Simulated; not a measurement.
# NPr, r2SCAN: a self-consistent calculation at fixed positions

Program: an electronic-structure code (development build), plane waves with its own PAW datasets. The cell is a known structure type with other elements put in, then strained and with its atoms displaced. It was generated, and needn't be a real material.

## Input

Lengths are in Å, energies in eV and positions fractional. Keys for the starting density, mixing and convergence are left out.

```yaml
crystal:
  lattice:
    - [0.000131, 2.600941, 2.600143]
    - [2.588201, 0.007054, 2.593221]
    - [2.600005, 2.605822, -0.00475]
  atoms:
    - { symbol: "N", position: [0.571038, 0.471233, 0.485693] }
    - { symbol: Pr, position: [0.992476, 0.020545, 0.003975] }
kpoints:
  mp_grid: { grid: [6, 6, 6], shift: [0.0, 0.0, 0.5] }
magnetization:
  spin_polarized: true
scf:
  occupations: { method: cold, width: 0.0362 }
hamiltonian:
  pseudopotentials: { kind: paw }
  xc: r2scan
basis:
  ecutwfc: 500
```

## Result

- Free energy: -7336.7201 eV per cell, -3668.3601 eV per atom (its zero depends on the PAW datasets)
- Energy extrapolated to zero smearing: -7336.7201 eV per cell
- Valence electrons: 18
- k-points at the start of the run: 108
- Spin: collinear
- Total spin moment of the cell: about 2.0 μB

Electrons near each atom are the smooth valence density's integral over a sphere (radii in Å: N 1.02, Pr 1.40). The spheres may overlap, only waves up to 11 Å⁻¹ are summed, and the values aren't ionic charges. The spin moments are the program's own, from other spheres that don't overlap.

| Atom | Electrons | Spin moment, μB |
|---|---|---|
| N 1 | 4.79 | -0.10 |
| Pr 2 | 10.47 | 1.90 |

Long-wave Fourier components of the smooth valence density, as the integral over the cell of the density times exp(-iG·r), in electrons:

| h k l | d, Å | Re | Im |
|---|---|---|---|
| 0 0 1 | 3.008 | 2.15 | -0.46 |
| 1 1 1 | 3.000 | 2.11 | 0.02 |
| 1 0 0 | 3.000 | 2.43 | 1.81 |
| 0 1 0 | 2.990 | 2.08 | -1.37 |
| 1 0 1 | 2.600 | 7.39 | -1.00 |
| 1 1 0 | 2.599 | 7.47 | -1.20 |
| 0 1 1 | 2.594 | 7.39 | 0.17 |
| 1 1 2 | 1.841 | 3.46 | -0.39 |
| 1 0 -1 | 1.840 | 3.27 | -0.74 |
| 2 1 1 | 1.839 | 3.14 | -1.09 |
| 0 1 -1 | 1.837 | 3.46 | -0.02 |
| 1 -1 0 | 1.832 | 3.08 | -0.67 |
| 1 2 1 | 1.832 | 3.36 | -0.40 |
| 1 0 2 | 1.570 | -0.21 | 0.33 |

This state isn't known to be the ground state. An open f shell has many self-consistent states, and a run often ends in a higher one.
